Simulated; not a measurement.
# Ag2Be4, r2SCAN: a self-consistent calculation at fixed positions

Program: an electronic-structure code (development build), plane waves with its own PAW datasets. The cell is strained, with displaced atoms. It was generated, and needn't be a real material.

## Input

Lengths are in Å, energies in eV and positions fractional. Keys for the starting density, mixing and convergence are left out.

```yaml
crystal:
  lattice:
    - [-0.021928, 3.129791, 3.165569]
    - [3.135471, -0.037774, 3.181415]
    - [3.200606, 3.210773, -0.10291]
  atoms:
    - { symbol: Ag, position: [0.01282, 0.9986, 0.997516] }
    - { symbol: Ag, position: [0.256966, 0.23857, 0.246355] }
    - { symbol: Be, position: [0.621768, 0.633442, 0.6187] }
    - { symbol: Be, position: [0.133886, 0.621807, 0.614696] }
    - { symbol: Be, position: [0.626465, 0.622307, 0.125816] }
    - { symbol: Be, position: [0.631551, 0.122279, 0.615299] }
kpoints:
  mp_grid: { grid: [5, 5, 5], shift: [0.0, 0.5, 0.5] }
magnetization:
  spin_polarized: false
scf:
  occupations: { method: fermi_dirac, width: 0.0213 }
  lower_state_search: "off"
hamiltonian:
  pseudopotentials: { kind: paw }
  xc: r2scan
basis:
  ecutwfc: 500
```

## Result

- Free energy: -15580.9694 eV per cell, -2596.8282 eV per atom (its zero depends on the PAW datasets)
- Energy extrapolated to zero smearing: -15580.9681 eV per cell
- Valence electrons: 46
- k-points at the start of the run: 63
- Spin: not polarised

Electrons near each atom are the smooth valence density's integral over a sphere (radii in Å: Ag 1.40, Be 1.31). The spheres may overlap, only waves up to 11 Å⁻¹ are summed, and the values aren't ionic charges.

| Atom | Electrons |
|---|---|
| Ag 1 | 18.34 |
| Ag 2 | 18.34 |
| Be 3 | 2.11 |
| Be 4 | 2.10 |
| Be 5 | 2.08 |
| Be 6 | 2.10 |

Long-wave Fourier components of the smooth valence density, as its integral over the cell times exp(-iG·r), in electrons:

| h k l | d, Å | Re | Im |
|---|---|---|---|
| 0 0 1 | 3.788 | 13.4 | -13.1 |
| 0 1 0 | 3.686 | 14.1 | -12.8 |
| 1 0 0 | 3.663 | 12.3 | -14.2 |
| 1 1 1 | 3.630 | 12.2 | 12.1 |
| 1 1 0 | 3.222 | 0.00 | -1.32 |
| 1 0 1 | 3.187 | 0.04 | -0.59 |
| 0 1 1 | 3.178 | 0.04 | -0.94 |
| 0 1 -1 | 2.309 | 19.9 | 0.39 |
| 1 0 -1 | 2.294 | 19.7 | -1.61 |
| 1 1 2 | 2.265 | 19.5 | 0.36 |
| 1 -1 0 | 2.236 | 19.1 | -1.93 |
| 1 2 1 | 2.233 | 19.1 | 0.73 |
| 2 1 1 | 2.226 | 19.0 | -1.23 |
| 1 1 -1 | 1.976 | 8.17 | -8.87 |

This state isn't known to be the ground state.
